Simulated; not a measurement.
# Li6La2Bi4, r2SCAN: a self-consistent calculation at fixed positions

Program: an electronic-structure code (development build), plane waves with its own PAW datasets. The cell is a slab in vacuum. It was generated, and needn't be a real material.

## Input

Lengths are in Å, energies in eV and positions fractional. Keys for the starting density, mixing and convergence are left out.

```yaml
crystal:
  lattice:
    - [4.770331, 0.0, 0.0]
    - [-2.413266, 4.091896, 0.0]
    - [0.0, 0.0, 30.22894945]
  atoms:
    - { symbol: Li, position: [0.41373, 0.70494, 0.37665277] }
    - { symbol: Li, position: [0.43328, 0.71869, 0.63817262] }
    - { symbol: Li, position: [0.598418, 0.329237, 0.31082721] }
    - { symbol: Li, position: [0.763504, 0.405441, 0.55493588] }
    - { symbol: Li, position: [0.066546, 0.046175, 0.3324841] }
    - { symbol: Li, position: [0.085143, 0.001541, 0.586141] }
    - { symbol: La, position: [0.045781, 0.040365, 0.46563636] }
    - { symbol: La, position: [0.050469, 0.987351, 0.71881259] }
    - { symbol: Bi, position: [0.238688, 0.580546, 0.28118741] }
    - { symbol: Bi, position: [0.365008, 0.60757, 0.52446992] }
    - { symbol: Bi, position: [0.693569, 0.337949, 0.39727991] }
    - { symbol: Bi, position: [0.74002, 0.422701, 0.66059908] }
kpoints:
  mp_grid: { grid: [5, 5, 1], shift: [0.5, 0.5, 0.0] }
magnetization:
  spin_polarized: false
scf:
  occupations: { method: fermi_dirac }
  lower_state_search: "off"
hamiltonian:
  pseudopotentials: { kind: paw }
  xc: r2scan
efield:
  axis: 3
  dipole_correction: true
basis:
  ecutwfc: 500
```

## Result

- Free energy: -63409.3850 eV per cell, -5284.1154 eV per atom (its zero depends on the PAW datasets)
- Energy extrapolated to zero smearing: -63409.2529 eV per cell
- Valence electrons: 100
- k-points at the start of the run: 13
- Spin: not polarised

Electrons near each atom are the smooth valence density's integral over a sphere (radii in Å: Li 1.40, La 1.40, Bi 1.40). The spheres may overlap, only waves up to 11 Å⁻¹ are summed, and the values aren't ionic charges.

| Atom | Electrons |
|---|---|
| Li 1 | 2.75 |
| Li 2 | 2.67 |
| Li 3 | 2.82 |
| Li 4 | 2.69 |
| Li 5 | 2.59 |
| Li 6 | 2.43 |
| La 7 | 8.17 |
| La 8 | 8.15 |
| Bi 9 | 12.86 |
| Bi 10 | 13.09 |
| Bi 11 | 13.03 |
| Bi 12 | 13.09 |

Long-wave Fourier components of the smooth valence density, as its integral over the cell times exp(-iG·r), in electrons:

| h k l | d, Å | Re | Im |
|---|---|---|---|
| 0 0 1 | 30.229 | -62.1 | -3.00 |
| 0 0 2 | 15.114 | -2.41 | 2.51 |
| 0 0 3 | 10.076 | 20.2 | -1.87 |
| 0 0 4 | 7.557 | 5.58 | 4.94 |
| 0 0 5 | 6.046 | -20.1 | -5.95 |
| 0 0 6 | 5.038 | 6.13 | -3.94 |
| 0 0 7 | 4.318 | 5.55 | 19.9 |
| 1 -1 0 | 4.134 | -3.16 | -2.01 |
| 1 0 0 | 4.109 | -0.84 | -2.12 |
| 1 -1 1 | 4.096 | 11.5 | 9.61 |
| 1 -1 -1 | 4.096 | -10.4 | -7.95 |
| 0 1 0 | 4.092 | -20.0 | -2.69 |
| 1 0 1 | 4.072 | -6.51 | 3.43 |
| 1 0 -1 | 4.072 | 14.1 | -6.07 |

This state isn't known to be the ground state.
